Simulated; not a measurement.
# RhSi4, PBE: a self-consistent calculation at fixed positions

Program: an electronic-structure code (development build), plane waves with its own PAW datasets. The system is an isolated atom, molecule or cluster in a periodic box.

## Input

Lengths are in Å, energies in eV and positions fractional. Keys for the starting density, mixing and convergence are left out.

```yaml
crystal:
  lattice:
    - [13.650364, 0.0, 0.0]
    - [0.0, 13.650364, 0.0]
    - [0.0, 0.0, 13.650364]
  atoms:
    - { symbol: Rh, position: [0.5, 0.5, 0.5] }
    - { symbol: Si, position: [0.328829561, 0.572358758, 0.497992335] }
    - { symbol: Si, position: [0.498167305, 0.666517255, 0.576811787] }
    - { symbol: Si, position: [0.588513362, 0.40178177, 0.390916852] }
    - { symbol: Si, position: [0.671477205, 0.572358758, 0.497992335] }
kpoints:
  mp_grid: { grid: [1, 1, 1], shift: [0.0, 0.0, 0.0] }
magnetization:
  spin_polarized: false
scf:
  occupations: { method: cold, width: 0.0148 }
  lower_state_search: "off"
hamiltonian:
  pseudopotentials: { kind: paw }
  xc: pbe
basis:
  ecutwfc: 420
```

## Result

- Free energy: -8936.1949 eV per cell, -1787.2390 eV per atom (its zero depends on the PAW datasets)
- Energy extrapolated to zero smearing: -8936.1932 eV per cell
- Valence electrons: 33
- k-points at the start of the run: 1
- Spin: not polarised

Electrons near each atom are the smooth valence density's integral over a sphere (radii in Å: Rh 1.40, Si 1.40). The spheres may overlap, only waves up to 11 Å⁻¹ are summed, and the values aren't ionic charges.

| Atom | Electrons |
|---|---|
| Rh 1 | 16.20 |
| Si 2 | 2.74 |
| Si 3 | 2.79 |
| Si 4 | 2.86 |
| Si 5 | 2.74 |

Long-wave Fourier components of the smooth valence density, as its integral over the cell times exp(-iG·r), in electrons:

| h k l | d, Å | Re | Im |
|---|---|---|---|
| 0 0 1 | 13.650 | -30.3 | -0.68 |
| 0 1 0 | 13.650 | -28.2 | 4.41 |
| 1 0 0 | 13.650 | -27.1 | 1.97 |
| 0 1 1 | 9.652 | 23.6 | -3.21 |
| 0 1 -1 | 9.652 | 28.8 | -5.29 |
| 1 0 1 | 9.652 | 26.1 | -1.16 |
| 1 0 -1 | 9.652 | 23.8 | -1.72 |
| 1 1 0 | 9.652 | 24.4 | -4.27 |
| 1 -1 0 | 9.652 | 22.3 | 1.32 |
| 1 1 1 | 7.881 | -21.2 | 2.42 |
| 1 1 -1 | 7.881 | -24.0 | 5.07 |
| 1 -1 1 | 7.881 | -24.2 | -1.65 |
| 1 -1 -1 | 7.881 | -17.9 | -1.52 |
| 0 0 2 | 6.825 | 23.9 | 0.57 |

This state isn't known to be the ground state.
